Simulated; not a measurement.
# F6MoNa, r2SCAN with spin-orbit coupling: a self-consistent calculation at fixed positions

Program: an electronic-structure code (development build), plane waves with its own PAW datasets. The cell matches entry 1535938 of the Crystallography Open Database, at 1.006 times its volume per atom.

## Input

Lengths are in Å, energies in eV and positions fractional. Keys for the starting density, mixing and convergence are left out.

```yaml
crystal:
  lattice:
    - [0.0, 4.105509, 4.105509]
    - [4.105509, 0.0, 4.105509]
    - [4.105509, 4.105509, 0.0]
  atoms:
    - { symbol: F, position: [0.788, 0.212, 0.212] }
    - { symbol: F, position: [0.212, 0.788, 0.212] }
    - { symbol: F, position: [0.212, 0.788, 0.788] }
    - { symbol: F, position: [0.788, 0.212, 0.788] }
    - { symbol: F, position: [0.212, 0.212, 0.788] }
    - { symbol: F, position: [0.788, 0.788, 0.212] }
    - { symbol: Mo, position: [0.0, 0.0, 0.0], spin: 2, spin_axis: [0.70711, 0.70711, 0.0] }
    - { symbol: Na, position: [0.5, 0.5, 0.5] }
kpoints:
  mp_grid: { grid: [4, 4, 4], shift: [0.0, 0.0, 0.0] }
magnetization:
  noncollinear: true
  spin_orbit: true
scf:
  occupations: { method: fermi_dirac }
hamiltonian:
  pseudopotentials: { kind: paw_fr }
  xc: r2scan
basis:
  ecutwfc: 500
```

## Result

- Free energy: -11311.4121 eV per cell, -1413.9265 eV per atom (its zero depends on the PAW datasets)
- Energy extrapolated to zero smearing: -11311.3659 eV per cell
- Valence electrons: 65
- k-points at the start of the run: 18
- Spin: spinor wavefunctions
- Total spin moment of the cell: about (0.7, 0.7, 0.0) μB

Electrons near each atom are the smooth valence density's integral over a sphere (radii in Å: F 0.96, Mo 1.40, Na 1.40). The spheres may overlap, only waves up to 11 Å⁻¹ are summed, and the values aren't ionic charges. The spin moments are the program's own, under a smooth weight round each atom that overlaps its neighbours', so an atom can show some of a neighbour's spin and they needn't add up to the total.

| Atom | Electrons | Spin moment (x, y, z), μB |
|---|---|---|
| F 1 | 6.88 | 0.07, 0.08, 0.00 |
| F 2 | 6.88 | 0.08, 0.07, 0.00 |
| F 3 | 6.88 | 0.07, 0.08, 0.00 |
| F 4 | 6.88 | 0.08, 0.07, 0.00 |
| F 5 | 6.89 | 0.10, 0.10, 0.00 |
| F 6 | 6.89 | 0.10, 0.10, 0.00 |
| Mo 7 | 16.09 | 0.47, 0.47, 0.00 |
| Na 8 | 8.25 | 0.00, 0.00, 0.00 |

Long-wave Fourier components of the smooth valence density, as its integral over the cell times exp(-iG·r), in electrons:

| h k l | d, Å | Re | Im |
|---|---|---|---|
| 0 0 1 | 4.741 | 11.8 | 0.00 |
| 0 1 0 | 4.741 | 11.8 | 0.00 |
| 1 0 0 | 4.741 | 11.8 | 0.00 |
| 1 1 1 | 4.741 | 11.8 | 0.00 |
| 0 1 1 | 4.106 | 30.7 | 0.00 |
| 1 0 1 | 4.106 | 30.7 | 0.00 |
| 1 1 0 | 4.106 | 30.6 | 0.00 |
| 0 1 -1 | 2.903 | 5.42 | 0.00 |
| 1 0 -1 | 2.903 | 5.42 | 0.00 |
| 1 1 2 | 2.903 | 5.54 | 0.00 |
| 1 2 1 | 2.903 | 5.42 | 0.00 |
| 1 -1 0 | 2.903 | 5.37 | 0.00 |
| 2 1 1 | 2.903 | 5.42 | 0.00 |
| 0 1 2 | 2.476 | -1.77 | 0.00 |

This state isn't known to be the ground state.
